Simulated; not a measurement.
# Rb2Te2Pd2, PBE: a self-consistent calculation at fixed positions

Program: an electronic-structure code (development build), plane waves with its own PAW datasets. The cell is a known structure type with other elements put in, then strained and with its atoms displaced. It was generated, and needn't be a real material.

## Input

Lengths are in Å, energies in eV and positions fractional. Keys for the starting density, mixing and convergence are left out.

```yaml
crystal:
  lattice:
    - [4.643594, 0.038326, 0.011223]
    - [-2.288606, 3.984257, -0.029586]
    - [0.024877, -0.061362, 10.388546]
  atoms:
    - { symbol: Rb, position: [0.982433, 0.957605, 0.981723] }
    - { symbol: Rb, position: [0.991071, 0.986796, 0.498521] }
    - { symbol: Te, position: [0.368032, 0.687096, 0.760232] }
    - { symbol: Te, position: [0.653593, 0.308078, 0.26588] }
    - { symbol: Pd, position: [0.339641, 0.637365, 0.244907] }
    - { symbol: Pd, position: [0.648507, 0.357515, 0.759926] }
kpoints:
  mp_grid: { grid: [5, 5, 2], shift: [0.0, 0.5, 0.0] }
magnetization:
  spin_polarized: false
scf:
  occupations: { method: gaussian, width: 0.2654 }
  lower_state_search: "off"
hamiltonian:
  pseudopotentials: { kind: paw }
  xc: pbe
basis:
  ecutwfc: 420
```

## Result

- Free energy: -34443.5437 eV per cell, -5740.5906 eV per atom (its zero depends on the PAW datasets)
- Energy extrapolated to zero smearing: -34443.4591 eV per cell
- Valence electrons: 86
- k-points at the start of the run: 26
- Spin: not polarised

Electrons near each atom are the smooth valence density's integral over a sphere (radii in Å: Rb 1.40, Te 1.40, Pd 1.40). The spheres may overlap, only waves up to 11 Å⁻¹ are summed, and the values aren't ionic charges.

| Atom | Electrons |
|---|---|
| Rb 1 | 7.48 |
| Rb 2 | 7.47 |
| Te 3 | 14.23 |
| Te 4 | 14.15 |
| Pd 5 | 17.22 |
| Pd 6 | 17.31 |

Long-wave Fourier components of the smooth valence density, as its integral over the cell times exp(-iG·r), in electrons:

| h k l | d, Å | Re | Im |
|---|---|---|---|
| 0 0 1 | 10.388 | 1.05 | 0.89 |
| 0 0 2 | 5.194 | -43.5 | 6.86 |
| 1 0 0 | 4.046 | -19.2 | 1.33 |
| 0 1 0 | 4.003 | -15.5 | 1.53 |
| 1 -1 0 | 3.988 | -7.95 | -0.25 |
| 1 0 -1 | 3.772 | 4.38 | 0.62 |
| 1 0 1 | 3.768 | -5.66 | -2.33 |
| 0 1 -1 | 3.750 | -0.91 | 1.77 |
| 1 -1 1 | 3.736 | 6.75 | 3.18 |
| 0 1 1 | 3.720 | -0.83 | 2.84 |
| 1 -1 -1 | 3.710 | -6.95 | -2.19 |
| 0 0 3 | 3.463 | -2.82 | 1.39 |
| 1 0 -2 | 3.194 | 37.4 | 1.96 |
| 1 0 2 | 3.189 | 32.0 | -0.80 |

This state isn't known to be the ground state.
